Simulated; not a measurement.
# ZrSi2, a composed functional: a self-consistent calculation at fixed positions

Program: an electronic-structure code (development build), plane waves with its own PAW datasets. The cell is a known structure type with other elements put in, then strained and with its atoms displaced. It was generated, and needn't be a real material.

## Input

Lengths are in Å, energies in eV and positions fractional. Keys for the starting density, mixing and convergence are left out.

```yaml
crystal:
  lattice:
    - [1.865698, 3.140054, 0.098828]
    - [-1.81707, 3.111979, 0.057386]
    - [0.046091, 0.100306, 3.992606]
  atoms:
    - { symbol: Zr, position: [0.99558, 0.022602, 0.01516] }
    - { symbol: Si, position: [0.342536, 0.277739, 0.523407] }
    - { symbol: Si, position: [0.628223, 0.681777, 0.498856] }
kpoints:
  mp_grid: { grid: [6, 6, 5], shift: [0.5, 0.5, 0.5] }
magnetization:
  spin_polarized: false
scf:
  occupations: { method: fermi_dirac }
  lower_state_search: "off"
hamiltonian:
  pseudopotentials: { kind: paw }
  xc: { exchange: r2scan, correlation: pbe }
basis:
  ecutwfc: 500
```

## Result

- Free energy: -5471.7667 eV per cell, -1823.9222 eV per atom (its zero depends on the PAW datasets)
- Energy extrapolated to zero smearing: -5471.7434 eV per cell
- Valence electrons: 20
- k-points at the start of the run: 90
- Spin: not polarised

Electrons near each atom are the smooth valence density's integral over a sphere (radii in Å: Zr 1.40, Si 1.40). The spheres may overlap, only waves up to 11 Å⁻¹ are summed, and the values aren't ionic charges.

| Atom | Electrons |
|---|---|
| Zr 1 | 10.11 |
| Si 2 | 4.46 |
| Si 3 | 4.44 |

Long-wave Fourier components of the smooth valence density, as its integral over the cell times exp(-iG·r), in electrons:

| h k l | d, Å | Re | Im |
|---|---|---|---|
| 0 0 1 | 3.988 | 3.72 | -0.46 |
| 1 0 0 | 3.192 | 4.63 | 0.00 |
| 0 1 0 | 3.152 | 5.49 | -1.02 |
| 1 1 0 | 3.123 | 4.71 | -1.08 |
| 1 0 1 | 2.548 | 5.71 | -0.31 |
| 1 1 1 | 2.520 | 5.20 | -0.89 |
| 0 1 1 | 2.480 | 4.75 | -1.06 |
| 0 1 -1 | 2.465 | 4.64 | -0.18 |
| 1 0 -1 | 2.439 | 4.99 | 0.64 |
| 1 1 -1 | 2.401 | 4.84 | 0.10 |
| 0 0 2 | 1.994 | 3.09 | -0.59 |
| 1 -1 0 | 1.841 | 2.31 | 0.45 |
| 2 1 0 | 1.824 | 2.31 | -0.28 |
| 1 2 0 | 1.801 | 2.05 | -0.73 |

This state isn't known to be the ground state.
